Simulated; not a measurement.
# BaAu2, PBE: a self-consistent calculation at fixed positions

Program: an electronic-structure code (development build), plane waves with its own PAW datasets. The cell is disordered. It was generated, and needn't be a real material.

## Input

Lengths are in Å, energies in eV and positions fractional. Keys for the starting density, mixing and convergence are left out.

```yaml
crystal:
  lattice:
    - [4.539518, 0.249431, 0.424379]
    - [-0.38841, 4.104728, 0.201927]
    - [0.006372, -0.391762, 4.863481]
  atoms:
    - { symbol: Ba, position: [0.099924, 0.889846, 0.837792] }
    - { symbol: Au, position: [0.672968, 0.961653, 0.399544] }
    - { symbol: Au, position: [0.413116, 0.432818, 0.197056] }
kpoints:
  mp_grid: { grid: [4, 5, 4], shift: [0.5, 0.0, 0.0] }
magnetization:
  spin_polarized: false
scf:
  occupations: { method: fermi_dirac }
  lower_state_search: "off"
hamiltonian:
  pseudopotentials: { kind: paw }
  xc: pbe
basis:
  ecutwfc: 420
```

## Result

- Free energy: -32249.1928 eV per cell, -10749.7309 eV per atom (its zero depends on the PAW datasets)
- Energy extrapolated to zero smearing: -32249.1792 eV per cell
- Valence electrons: 48
- k-points at the start of the run: 40
- Spin: not polarised

Electrons near each atom are the smooth valence density's integral over a sphere (radii in Å: Ba 1.40, Au 1.40). The spheres may overlap, only waves up to 11 Å⁻¹ are summed, and the values aren't ionic charges.

| Atom | Electrons |
|---|---|
| Ba 1 | 7.40 |
| Au 2 | 17.92 |
| Au 3 | 17.91 |

Long-wave Fourier components of the smooth valence density, as its integral over the cell times exp(-iG·r), in electrons:

| h k l | d, Å | Re | Im |
|---|---|---|---|
| 0 0 1 | 4.858 | -4.25 | -18.8 |
| 1 0 0 | 4.545 | -15.4 | 2.10 |
| 0 1 0 | 4.124 | 4.99 | 0.94 |
| 1 0 1 | 3.476 | 5.56 | 4.03 |
| 0 1 -1 | 3.188 | -6.77 | -8.89 |
| 1 0 -1 | 3.181 | 0.52 | -28.1 |
| 1 -1 0 | 3.104 | 10.0 | 9.69 |
| 0 1 1 | 3.101 | -16.6 | 3.15 |
| 1 1 0 | 3.007 | 2.31 | 18.7 |
| 1 -1 1 | 2.718 | 15.6 | -17.2 |
| 1 1 1 | 2.601 | 20.8 | -2.53 |
| 1 -1 -1 | 2.524 | -3.32 | -1.20 |
| 1 1 -1 | 2.514 | -3.50 | -3.79 |
| 0 0 2 | 2.429 | -5.37 | 4.93 |

This state isn't known to be the ground state.
